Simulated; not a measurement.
# Ni2F2, PBEsol: a self-consistent calculation at fixed positions

Program: an electronic-structure code (development build), plane waves with its own PAW datasets. The cell is a known structure type with other elements put in, at an estimated volume. It was generated, and needn't be a real material.

## Input

Lengths are in Å, energies in eV and positions fractional. Keys for the starting density, mixing and convergence are left out.

```yaml
crystal:
  lattice:
    - [1.61280705, 2.79346364, 0.0]
    - [-1.61280705, 2.79346364, 0.0]
    - [0.0, 0.0, 5.16298629]
  atoms:
    - { symbol: Ni, position: [0.33333, 0.33334, 0.0] }
    - { symbol: Ni, position: [0.66666, 0.66667, 0.5] }
    - { symbol: F, position: [0.33333, 0.33334, 0.382] }
    - { symbol: F, position: [0.66666, 0.66667, 0.882] }
kpoints:
  mp_grid: { grid: [6, 6, 4], shift: [0.0, 0.0, 0.0] }
magnetization:
  spin_polarized: false
scf:
  occupations: { method: methfessel_paxton, width: 0.0233 }
  lower_state_search: "off"
hamiltonian:
  pseudopotentials: { kind: paw }
  xc: pbesol
basis:
  ecutwfc: 420
```

## Result

- Free energy: -13205.8617 eV per cell, -3301.4654 eV per atom (its zero depends on the PAW datasets)
- Energy extrapolated to zero smearing: -13205.8616 eV per cell
- Valence electrons: 50
- k-points at the start of the run: 21
- Spin: not polarised

Electrons near each atom are the smooth valence density's integral over a sphere (radii in Å: Ni 1.38, F 0.96). The spheres may overlap, only waves up to 11 Å⁻¹ are summed, and the values aren't ionic charges.

| Atom | Electrons |
|---|---|
| Ni 1 | 17.83 |
| Ni 2 | 17.83 |
| F 3 | 6.75 |
| F 4 | 6.75 |

Long-wave Fourier components of the smooth valence density, as its integral over the cell times exp(-iG·r), in electrons:

| h k l | d, Å | Re | Im |
|---|---|---|---|
| 0 1 0 | 2.793 | -18.3 | 0.00 |
| 1 0 0 | 2.793 | -18.3 | 0.00 |
| 1 1 0 | 2.793 | -18.3 | 0.00 |
| 0 0 2 | 2.582 | 26.0 | 9.74 |
| 0 1 1 | 2.457 | -5.54 | -15.1 |
| 0 1 -1 | 2.457 | 5.54 | -15.1 |
| 1 0 1 | 2.457 | -5.54 | -15.1 |
| 1 0 -1 | 2.457 | 5.54 | -15.1 |
| 1 1 1 | 2.457 | 5.54 | 15.1 |
| 1 1 -1 | 2.457 | -5.54 | 15.1 |
| 0 1 2 | 1.896 | -10.4 | -3.70 |
| 0 1 -2 | 1.896 | -10.4 | 3.70 |
| 1 0 2 | 1.896 | -10.4 | -3.70 |
| 1 0 -2 | 1.896 | -10.4 | 3.70 |

This state isn't known to be the ground state.
